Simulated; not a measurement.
# Dy2H2Sr, PBE: a self-consistent calculation at fixed positions

Program: an electronic-structure code (development build), plane waves with its own PAW datasets. The cell is a known structure type with other elements put in, then strained and with its atoms displaced. It was generated, and needn't be a real material.

## Input

Lengths are in Å, energies in eV and positions fractional. Keys for the starting density, mixing and convergence are left out.

```yaml
crystal:
  lattice:
    - [2.374399, 3.981052, -0.063422]
    - [-2.413265, 4.003491, -0.093973]
    - [0.032677, -0.097198, 4.840033]
  atoms:
    - { symbol: Dy, position: [0.319641, 0.332876, 0.502404] }
    - { symbol: Dy, position: [0.675938, 0.638354, 0.521665] }
    - { symbol: H, position: [0.304701, 0.353359, 0.101777] }
    - { symbol: H, position: [0.687921, 0.698364, 0.878897] }
    - { symbol: Sr, position: [0.051989, 0.992746, 0.00392] }
kpoints:
  mp_grid: { grid: [5, 5, 4], shift: [0.0, 0.0, 0.0] }
magnetization:
  spin_polarized: false
scf:
  occupations: { method: fermi_dirac }
  lower_state_search: "off"
hamiltonian:
  pseudopotentials: { kind: paw }
  xc: pbe
basis:
  ecutwfc: 420
```

## Result

- Free energy: -24777.8461 eV per cell, -4955.5692 eV per atom (its zero depends on the PAW datasets)
- Energy extrapolated to zero smearing: -24777.3165 eV per cell
- Valence electrons: 52
- k-points at the start of the run: 51
- Spin: not polarised

Electrons near each atom are the smooth valence density's integral over a sphere (radii in Å: Dy 1.40, H 0.66, Sr 1.40). The spheres may overlap, only waves up to 11 Å⁻¹ are summed, and the values aren't ionic charges.

| Atom | Electrons |
|---|---|
| Dy 1 | 18.37 |
| Dy 2 | 18.45 |
| H 3 | 0.67 |
| H 4 | 0.71 |
| Sr 5 | 8.10 |

Long-wave Fourier components of the smooth valence density, as its integral over the cell times exp(-iG·r), in electrons:

| h k l | d, Å | Re | Im |
|---|---|---|---|
| 0 0 1 | 4.837 | -24.2 | 2.39 |
| 0 1 0 | 4.122 | -12.0 | -1.15 |
| 1 0 0 | 4.089 | -7.92 | -2.22 |
| 1 1 0 | 3.990 | -9.76 | -3.08 |
| 0 1 -1 | 3.187 | 21.6 | 3.02 |
| 1 1 -1 | 3.140 | 14.2 | 1.11 |
| 1 0 -1 | 3.137 | 17.9 | -0.28 |
| 1 0 1 | 3.108 | 12.9 | -2.37 |
| 0 1 1 | 3.089 | 16.8 | 0.46 |
| 1 1 1 | 3.019 | 18.1 | -0.98 |
| 0 0 2 | 2.418 | 24.8 | -3.35 |
| 1 -1 0 | 2.394 | 25.1 | -2.57 |
| 1 2 0 | 2.334 | 24.4 | 2.86 |
| 2 1 0 | 2.316 | 23.9 | 0.45 |

This state isn't known to be the ground state.
